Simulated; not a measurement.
# Ag2O2Ni, PBE: a self-consistent calculation at fixed positions

Program: an electronic-structure code (development build), plane waves with its own PAW datasets. The cell is strained, with displaced atoms. It was generated, and needn't be a real material.

## Input

Lengths are in Å, energies in eV and positions fractional. Keys for the starting density, mixing and convergence are left out.

```yaml
crystal:
  lattice:
    - [2.958831, -0.006253, -0.019978]
    - [-1.484831, 2.573827, -0.012674]
    - [-1.536261, 0.787929, 8.10524]
  atoms:
    - { symbol: Ag, position: [0.178199, 0.692463, 0.625899] }
    - { symbol: Ag, position: [0.742779, 0.162575, 0.34792] }
    - { symbol: O, position: [0.395204, 0.603657, 0.117002] }
    - { symbol: O, position: [0.565091, 0.418169, 0.90217] }
    - { symbol: Ni, position: [0.977131, 0.931334, 0.981325] }
kpoints:
  mp_grid: { grid: [7, 7, 3], shift: [0.5, 0.0, 0.0] }
magnetization:
  spin_polarized: false
scf:
  occupations: { method: fermi_dirac }
  lower_state_search: "off"
hamiltonian:
  pseudopotentials: { kind: paw }
  xc: pbe
basis:
  ecutwfc: 420
```

## Result

- Free energy: -22150.7356 eV per cell, -4430.1471 eV per atom (its zero depends on the PAW datasets)
- Energy extrapolated to zero smearing: -22150.6836 eV per cell
- Valence electrons: 68
- k-points at the start of the run: 74
- Spin: not polarised

Electrons near each atom are the smooth valence density's integral over a sphere (radii in Å: Ag 1.40, O 0.95, Ni 1.38). The spheres may overlap, only waves up to 11 Å⁻¹ are summed, and the values aren't ionic charges.

| Atom | Electrons |
|---|---|
| Ag 1 | 18.01 |
| Ag 2 | 18.00 |
| O 3 | 5.57 |
| O 4 | 5.90 |
| Ni 5 | 19.45 |

Long-wave Fourier components of the smooth valence density, as the integral over the cell of the density times exp(-iG·r), in electrons:

| h k l | d, Å | Re | Im |
|---|---|---|---|
| 0 0 1 | 8.101 | 3.17 | -0.43 |
| 0 0 2 | 4.051 | 11.8 | 2.37 |
| 0 0 3 | 2.700 | 27.9 | 9.95 |
| 0 1 0 | 2.561 | 6.61 | 6.54 |
| 1 -1 -1 | 2.556 | 17.9 | -7.78 |
| 1 0 0 | 2.540 | 9.89 | 2.06 |
| 1 0 -1 | 2.515 | -9.29 | -3.31 |
| 1 -1 0 | 2.512 | -5.32 | 1.45 |
| 0 1 1 | 2.506 | -7.22 | -2.49 |
| 0 1 -1 | 2.382 | 17.5 | 9.05 |
| 1 -1 -2 | 2.369 | 13.4 | -11.0 |
| 1 0 1 | 2.341 | 16.1 | 6.65 |
| 1 0 -2 | 2.284 | 31.9 | 1.05 |
| 1 -1 1 | 2.269 | 33.9 | -3.16 |

This state isn't known to be the ground state. Spin polarisation was switched off, and a magnetic state may lie much lower.
